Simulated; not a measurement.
# KB2Os2, PBE0: a self-consistent calculation at fixed positions

Program: an electronic-structure code (development build), plane waves with its own PAW datasets. The cell is a known structure type with other elements put in, at an estimated volume. It was generated, and needn't be a real material.

## Input

Lengths are in Å, energies in eV and positions fractional. Keys for the starting density, mixing and convergence are left out.

```yaml
crystal:
  lattice:
    - [0.0, 3.96979866, 0.0]
    - [3.96979866, 0.0, 0.0]
    - [1.98489982, 1.98489982, -4.64252321]
  atoms:
    - { symbol: K, position: [0.0, 0.0, 0.0] }
    - { symbol: B, position: [0.3726, 0.3726, 0.2548] }
    - { symbol: B, position: [0.6274, 0.6274, 0.7452] }
    - { symbol: Os, position: [0.75, 0.25, 0.5], spin: 2.0 }
    - { symbol: Os, position: [0.25, 0.75, 0.5], spin: 2.0 }
kpoints:
  mp_grid: { grid: [5, 5, 4], shift: [0, 0, 0] }
magnetization:
  spin_polarized: true
scf:
  occupations: { method: cold, width: 0.0346 }
hamiltonian:
  pseudopotentials: { kind: paw }
  xc: pbe0
basis:
  ecutwfc: 420
```

## Result

- Free energy: -24613.5732 eV per cell, -4922.7146 eV per atom (its zero depends on the PAW datasets)
- Energy extrapolated to zero smearing: -24613.5732 eV per cell
- Valence electrons: 47
- k-points at the start of the run: 33
- Spin: collinear
- Total spin moment of the cell: about 1.8 μB

Electrons near each atom are the smooth valence density's integral over a sphere (radii in Å: K 1.40, B 1.15, Os 1.40). The spheres may overlap, only waves up to 11 Å⁻¹ are summed, and the values aren't ionic charges. The spin moments are the program's own, from other spheres that don't overlap.

| Atom | Electrons | Spin moment, μB |
|---|---|---|
| K 1 | 8.10 | 0.00 |
| B 2 | 2.74 | -0.08 |
| B 3 | 2.74 | -0.08 |
| Os 4 | 14.92 | 0.79 |
| Os 5 | 14.92 | 0.79 |

Long-wave Fourier components of the smooth valence density, as its integral over the cell times exp(-iG·r), in electrons:

| h k l | d, Å | Re | Im |
|---|---|---|---|
| 0 0 1 | 4.643 | -18.1 | 0.00 |
| 0 1 0 | 3.650 | 3.49 | 0.00 |
| 1 0 0 | 3.650 | 3.49 | 0.00 |
| 0 1 1 | 3.650 | 3.49 | 0.00 |
| 1 0 1 | 3.650 | 3.49 | 0.00 |
| 1 1 1 | 2.807 | -9.79 | 0.00 |
| 1 -1 0 | 2.807 | -9.80 | 0.00 |
| 0 1 2 | 2.441 | 5.45 | 0.00 |
| 1 0 2 | 2.441 | 5.45 | 0.00 |
| 0 1 -1 | 2.441 | 5.45 | 0.00 |
| 1 0 -1 | 2.441 | 5.45 | 0.00 |
| 1 1 2 | 2.402 | 17.6 | 0.00 |
| 1 1 0 | 2.402 | 17.5 | 0.00 |
| 1 -1 1 | 2.402 | 17.5 | 0.00 |

This state isn't known to be the ground state.
